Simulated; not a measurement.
# Pr2Pt10, PBE +U: a self-consistent calculation at fixed positions

Program: an electronic-structure code (development build), plane waves with its own PAW datasets. The cell matches entry 1537893 of the Crystallography Open Database, at 1.024 times its volume per atom.

## Input

Lengths are in Å, energies in eV and positions fractional. Keys for the starting density, mixing and convergence are left out.

```yaml
crystal:
  lattice:
    - [5.39096939, 0.0, 0.0]
    - [-2.6954847, 4.66871256, 0.0]
    - [0.0, 0.0, 8.84046402]
  atoms:
    - { symbol: Pr, position: [0.0, 0.0, 0.0], spin: 2.0 }
    - { symbol: Pr, position: [0.0, 0.0, 0.5], spin: 2.0 }
    - { symbol: Pt, position: [0.5, 0.0, 0.25] }
    - { symbol: Pt, position: [0.5, 0.0, 0.75] }
    - { symbol: Pt, position: [0.5, 0.5, 0.25] }
    - { symbol: Pt, position: [0.5, 0.5, 0.75] }
    - { symbol: Pt, position: [0.0, 0.5, 0.25] }
    - { symbol: Pt, position: [0.0, 0.5, 0.75] }
    - { symbol: Pt, position: [0.3333, 0.6667, 0.0] }
    - { symbol: Pt, position: [0.3333, 0.6667, 0.5] }
    - { symbol: Pt, position: [0.6666, 0.3333, 0.0] }
    - { symbol: Pt, position: [0.6666, 0.3333, 0.5] }
kpoints:
  mp_grid: { grid: [4, 4, 2], shift: [0.0, 0.0, 0.5] }
magnetization:
  spin_polarized: true
scf:
  occupations: { method: fermi_dirac, width: 0.1392 }
hamiltonian:
  pseudopotentials: { kind: paw }
  xc: pbe
  hubbard:
    projectors: all-electron-ortho-atomic
    sites: [{ species: Pr, l: f, u_eff: 2.81 }]
basis:
  ecutwfc: 420
```

## Result

- Free energy: -139107.1333 eV per cell, -11592.2611 eV per atom (its zero depends on the PAW datasets)
- Energy extrapolated to zero smearing: -139106.9004 eV per cell
- Valence electrons: 206
- k-points at the start of the run: 16 (the crystal's symmetry wasn't imposed)
- Spin: collinear

Electrons near each atom are the smooth valence density's integral over a sphere (radii in Å: Pr 1.40, Pt 1.40). The spheres may overlap, only waves up to 11 Å⁻¹ are summed, and the values aren't ionic charges. The spin moments are the program's own, from other spheres that don't overlap.

| Atom | Electrons | Spin moment, μB |
|---|---|---|
| Pr 1 | 10.32 | 2.02 |
| Pr 2 | 10.32 | 2.02 |
| Pt 3 | 17.12 | -0.01 |
| Pt 4 | 17.12 | -0.01 |
| Pt 5 | 17.11 | -0.01 |
| Pt 6 | 17.11 | -0.01 |
| Pt 7 | 17.11 | -0.01 |
| Pt 8 | 17.11 | -0.01 |
| Pt 9 | 17.10 | -0.02 |
| Pt 10 | 17.10 | -0.02 |
| Pt 11 | 17.10 | -0.02 |
| Pt 12 | 17.10 | -0.02 |

Long-wave Fourier components of the smooth valence density, as its integral over the cell times exp(-iG·r), in electrons:

| h k l | d, Å | Re | Im |
|---|---|---|---|
| 1 -1 0 | 4.669 | -40.2 | -0.01 |
| 1 0 0 | 4.669 | -40.2 | -0.01 |
| 0 1 0 | 4.669 | -40.2 | 0.00 |
| 0 0 2 | 4.420 | -11.1 | 0.00 |
| 1 -1 2 | 3.210 | 12.1 | -0.01 |
| 1 -1 -2 | 3.210 | 12.1 | -0.01 |
| 1 0 2 | 3.210 | 12.1 | -0.01 |
| 1 0 -2 | 3.210 | 12.1 | -0.01 |
| 0 1 2 | 3.210 | 12.1 | 0.00 |
| 0 1 -2 | 3.210 | 12.1 | 0.00 |
| 2 -1 0 | 2.696 | 28.4 | 0.02 |
| 1 -2 0 | 2.696 | 28.4 | 0.01 |
| 1 1 0 | 2.696 | 28.4 | 0.01 |
| 2 -1 1 | 2.578 | -0.02 | 0.00 |

This state isn't known to be the ground state. An open f shell has many self-consistent states, and a run often ends in a higher one.
